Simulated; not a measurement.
# Zn2O2CaAs2, r2SCAN: a self-consistent calculation at fixed positions

Program: an electronic-structure code (development build), plane waves with its own PAW datasets. The cell is a known structure type with other elements put in, then strained and with its atoms displaced. It was generated, and needn't be a real material.

## Input

Lengths are in Å, energies in eV and positions fractional. Keys for the starting density, mixing and convergence are left out.

```yaml
crystal:
  lattice:
    - [2.62219, 4.527271, -0.002768]
    - [-2.610909, 4.520758, 0.002368]
    - [-0.007605, -0.000342, 7.814427]
  atoms:
    - { symbol: Zn, position: [0.65715, 0.66937, 0.70054] }
    - { symbol: Zn, position: [0.338605, 0.330143, 0.300895] }
    - { symbol: O, position: [0.66967, 0.664005, 0.450935] }
    - { symbol: O, position: [0.336003, 0.329298, 0.551831] }
    - { symbol: Ca, position: [0.999516, 0.002782, 0.99693] }
    - { symbol: As, position: [0.669855, 0.663765, 0.252143] }
    - { symbol: As, position: [0.328323, 0.341271, 0.751424] }
kpoints:
  mp_grid: { grid: [4, 4, 3], shift: [0.0, 0.5, 0.5] }
magnetization:
  spin_polarized: false
scf:
  occupations: { method: fermi_dirac }
  lower_state_search: "off"
hamiltonian:
  pseudopotentials: { kind: paw }
  xc: r2scan
basis:
  ecutwfc: 500
```

## Result

- Free energy: -19335.8891 eV per cell, -2762.2699 eV per atom (its zero depends on the PAW datasets)
- Energy extrapolated to zero smearing: -19335.8590 eV per cell
- Valence electrons: 76
- k-points at the start of the run: 24
- Spin: not polarised

Electrons near each atom are the smooth valence density's integral over a sphere (radii in Å: Zn 1.40, O 0.95, Ca 1.40, As 1.40). The spheres may overlap, only waves up to 11 Å⁻¹ are summed, and the values aren't ionic charges.

| Atom | Electrons |
|---|---|
| Zn 1 | 11.03 |
| Zn 2 | 11.01 |
| O 3 | 5.96 |
| O 4 | 5.95 |
| Ca 5 | 8.21 |
| As 6 | 15.06 |
| As 7 | 15.03 |

Long-wave Fourier components of the smooth valence density, as its integral over the cell times exp(-iG·r), in electrons:

| h k l | d, Å | Re | Im |
|---|---|---|---|
| 0 0 1 | 7.814 | -9.23 | 0.29 |
| 1 0 0 | 4.535 | -20.7 | -0.10 |
| 0 1 0 | 4.525 | -20.8 | -0.05 |
| 1 1 0 | 4.524 | -19.9 | -0.13 |
| 1 0 -1 | 3.925 | 6.74 | -0.14 |
| 1 0 1 | 3.919 | 22.4 | -0.27 |
| 0 1 1 | 3.919 | 20.7 | -0.39 |
| 1 1 -1 | 3.915 | 21.1 | -0.37 |
| 1 1 1 | 3.915 | 7.32 | 0.64 |
| 0 1 -1 | 3.913 | 7.70 | 0.03 |
| 0 0 2 | 3.907 | -23.7 | 0.78 |
| 1 0 -2 | 2.963 | 15.0 | 0.05 |
| 0 1 2 | 2.960 | 22.9 | -0.43 |
| 1 0 2 | 2.958 | 22.3 | 0.43 |

This state isn't known to be the ground state.
